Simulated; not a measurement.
# Br4Se4, PBE: a self-consistent calculation at fixed positions

Program: an electronic-structure code (development build), plane waves with its own PAW datasets. The cell is strained, with displaced atoms. It was generated, and needn't be a real material.

## Input

Lengths are in Å, energies in eV and positions fractional. Keys for the starting density, mixing and convergence are left out.

```yaml
crystal:
  lattice:
    - [-14.126495, -0.038776, 0.215712]
    - [-0.049994, -3.495938, 2.69914]
    - [-0.031406, 3.486985, 2.687767]
  atoms:
    - { symbol: Br, position: [0.828545, 0.9397, 0.045378] }
    - { symbol: Br, position: [0.160597, 0.065118, 0.940618] }
    - { symbol: Br, position: [0.669353, 0.473294, 0.576391] }
    - { symbol: Br, position: [0.333056, 0.508039, 0.424407] }
    - { symbol: Se, position: [0.949955, 0.192385, 0.486377] }
    - { symbol: Se, position: [0.053583, 0.447619, 0.205636] }
    - { symbol: Se, position: [0.561519, 0.712104, 0.928926] }
    - { symbol: Se, position: [0.452365, 0.954709, 0.667093] }
kpoints:
  mp_grid: { grid: [2, 4, 4], shift: [0.5, 0.5, 0.5] }
magnetization:
  spin_polarized: false
scf:
  occupations: { method: gaussian, width: 0.1031 }
  lower_state_search: "off"
hamiltonian:
  pseudopotentials: { kind: paw }
  xc: pbe
basis:
  ecutwfc: 420
```

## Result

- Free energy: -33008.9702 eV per cell, -4126.1213 eV per atom (its zero depends on the PAW datasets)
- Energy extrapolated to zero smearing: -33008.9702 eV per cell
- Valence electrons: 92
- k-points at the start of the run: 16
- Spin: not polarised

Electrons near each atom are the smooth valence density's integral over a sphere (radii in Å: Br 1.40, Se 1.40). The spheres may overlap, only waves up to 11 Å⁻¹ are summed, and the values aren't ionic charges.

| Atom | Electrons |
|---|---|
| Br 1 | 5.91 |
| Br 2 | 6.05 |
| Br 3 | 6.14 |
| Br 4 | 5.91 |
| Se 5 | 14.72 |
| Se 6 | 14.89 |
| Se 7 | 15.04 |
| Se 8 | 14.76 |

Long-wave Fourier components of the smooth valence density, as its integral over the cell times exp(-iG·r), in electrons:

| h k l | d, Å | Re | Im |
|---|---|---|---|
| 1 0 0 | 14.121 | 0.35 | 1.23 |
| 2 0 0 | 7.061 | 33.9 | -2.66 |
| 3 0 0 | 4.707 | 1.31 | 0.09 |
| 0 1 0 | 4.271 | 1.06 | -0.68 |
| 0 0 1 | 4.258 | -3.51 | 3.58 |
| 1 1 0 | 4.119 | -11.0 | -28.9 |
| 1 0 1 | 4.100 | -9.01 | -26.3 |
| 1 -1 0 | 4.057 | -4.45 | 30.5 |
| 1 0 -1 | 4.053 | -1.98 | 28.9 |
| 2 1 0 | 3.699 | 9.77 | 16.8 |
| 2 0 1 | 3.680 | -8.11 | -17.7 |
| 2 0 -1 | 3.613 | -0.57 | -22.3 |
| 2 -1 0 | 3.611 | -4.68 | 18.3 |
| 4 0 0 | 3.530 | 3.75 | -1.57 |

This state isn't known to be the ground state.
